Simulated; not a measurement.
# Cd2Sr4Ni4, PBE: a self-consistent calculation at fixed positions

Program: an electronic-structure code (development build), plane waves with its own PAW datasets. The cell is disordered. It was generated, and needn't be a real material.

## Input

Lengths are in Å, energies in eV and positions fractional. Keys for the starting density, mixing and convergence are left out.

```yaml
crystal:
  lattice:
    - [5.207015, 0.425825, -0.181776]
    - [0.015681, 6.538171, 0.455766]
    - [0.690574, 0.286104, 6.736275]
  atoms:
    - { symbol: Cd, position: [0.68854, 0.883931, 0.34669] }
    - { symbol: Cd, position: [0.069687, 0.839568, 0.682247] }
    - { symbol: Sr, position: [0.019778, 0.410002, 0.852756] }
    - { symbol: Sr, position: [0.617412, 0.054805, 0.875953] }
    - { symbol: Sr, position: [0.479668, 0.541795, 0.093538] }
    - { symbol: Sr, position: [0.955162, 0.462287, 0.375904] }
    - { symbol: Ni, position: [0.542223, 0.694367, 0.68283] }
    - { symbol: Ni, position: [0.211704, 0.835277, 0.324728] }
    - { symbol: Ni, position: [0.112972, 0.990622, 0.005065] }
    - { symbol: Ni, position: [0.309038, 0.157582, 0.549426] }
kpoints:
  mp_grid: { grid: [4, 3, 3], shift: [0.5, 0.5, 0.5] }
magnetization:
  spin_polarized: false
scf:
  occupations: { method: fermi_dirac }
  lower_state_search: "off"
hamiltonian:
  pseudopotentials: { kind: paw }
  xc: pbe
basis:
  ecutwfc: 420
```

## Result

- Free energy: -54040.1256 eV per cell, -5404.0126 eV per atom (its zero depends on the PAW datasets)
- Energy extrapolated to zero smearing: -54040.0079 eV per cell
- Valence electrons: 152
- k-points at the start of the run: 18
- Spin: not polarised

Electrons near each atom are the smooth valence density's integral over a sphere (radii in Å: Cd 1.40, Sr 1.40, Ni 1.38). The spheres may overlap, only waves up to 11 Å⁻¹ are summed, and the values aren't ionic charges.

| Atom | Electrons |
|---|---|
| Cd 1 | 18.87 |
| Cd 2 | 19.05 |
| Sr 3 | 8.22 |
| Sr 4 | 8.23 |
| Sr 5 | 8.20 |
| Sr 6 | 8.18 |
| Ni 7 | 17.44 |
| Ni 8 | 17.58 |
| Ni 9 | 17.51 |
| Ni 10 | 17.34 |

Long-wave Fourier components of the smooth valence density, as its integral over the cell times exp(-iG·r), in electrons:

| h k l | d, Å | Re | Im |
|---|---|---|---|
| 0 0 1 | 6.723 | -20.0 | 8.73 |
| 0 1 0 | 6.495 | 37.3 | 37.9 |
| 1 0 0 | 5.200 | 5.37 | -23.7 |
| 0 1 1 | 4.941 | -0.78 | -16.1 |
| 0 1 -1 | 4.441 | -7.32 | -7.73 |
| 1 0 1 | 4.242 | 13.6 | 3.89 |
| 1 1 0 | 4.215 | 4.35 | -17.9 |
| 1 0 -1 | 3.995 | 6.34 | 3.80 |
| 1 -1 0 | 3.920 | 14.4 | -13.7 |
| 1 1 1 | 3.779 | 29.0 | -1.06 |
| 1 -1 -1 | 3.413 | -2.87 | -6.71 |
| 1 1 -1 | 3.393 | 19.1 | -2.55 |
| 0 0 2 | 3.361 | -6.04 | 5.01 |
| 1 -1 1 | 3.361 | 6.67 | 15.4 |

This state isn't known to be the ground state.
